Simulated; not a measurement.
# P5V2, PBE: a self-consistent calculation at fixed positions

Program: an electronic-structure code (development build), plane waves with its own PAW datasets. The cell is a crystal's, with a point defect. It was generated, and needn't be a real material.

## Input

Lengths are in Å, energies in eV and positions fractional. Keys for the starting density, mixing and convergence are left out.

```yaml
crystal:
  lattice:
    - [4.80271, -0.000515, -0.017844]
    - [-0.000515, 4.770328, 0.030803]
    - [-0.017844, 0.030803, 4.794332]
  atoms:
    - { symbol: P, position: [0.208557, 0.018692, 0.546606] }
    - { symbol: P, position: [0.580261, 0.726209, 0.013551] }
    - { symbol: P, position: [0.772322, 0.94577, 0.502281] }
    - { symbol: P, position: [0.006582, 0.504792, 0.784451] }
    - { symbol: P, position: [0.001297, 0.530051, 0.210875] }
    - { symbol: V, position: [0.003913, 0.000407, 0.94598] }
    - { symbol: V, position: [0.546779, 0.410844, 0.573414] }
kpoints:
  mp_grid: { grid: [4, 4, 4], shift: [0.0, 0.5, 0.5] }
magnetization:
  spin_polarized: false
scf:
  occupations: { method: fermi_dirac }
  lower_state_search: "off"
hamiltonian:
  pseudopotentials: { kind: paw }
  xc: pbe
basis:
  ecutwfc: 420
```

## Result

- Free energy: -9601.3906 eV per cell, -1371.6272 eV per atom (its zero depends on the PAW datasets)
- Energy extrapolated to zero smearing: -9601.3028 eV per cell
- Valence electrons: 51
- k-points at the start of the run: 32
- Spin: not polarised

Electrons near each atom are the smooth valence density's integral over a sphere (radii in Å: P 1.39, V 1.40). The spheres may overlap, only waves up to 11 Å⁻¹ are summed, and the values aren't ionic charges.

| Atom | Electrons |
|---|---|
| P 1 | 4.94 |
| P 2 | 4.52 |
| P 3 | 4.87 |
| P 4 | 5.04 |
| P 5 | 4.83 |
| V 6 | 12.59 |
| V 7 | 12.07 |

Long-wave Fourier components of the smooth valence density, as its integral over the cell times exp(-iG·r), in electrons:

| h k l | d, Å | Re | Im |
|---|---|---|---|
| 1 0 0 | 4.803 | 5.52 | 4.37 |
| 0 0 1 | 4.794 | -1.14 | 9.14 |
| 0 1 0 | 4.770 | 1.04 | -0.94 |
| 1 0 -1 | 3.406 | 14.9 | -1.24 |
| 0 1 1 | 3.403 | 12.5 | 6.47 |
| 1 -1 0 | 3.385 | 13.7 | -5.75 |
| 1 1 0 | 3.384 | 12.5 | 0.66 |
| 1 0 1 | 3.380 | 14.1 | -2.02 |
| 0 1 -1 | 3.360 | 7.09 | 5.81 |
| 1 -1 -1 | 2.784 | -1.08 | 1.13 |
| 1 1 1 | 2.770 | -0.79 | 2.90 |
| 1 1 -1 | 2.760 | -0.13 | -9.34 |
| 1 -1 1 | 2.746 | 4.75 | 11.2 |
| 2 0 0 | 2.401 | 13.2 | -5.22 |

This state isn't known to be the ground state.
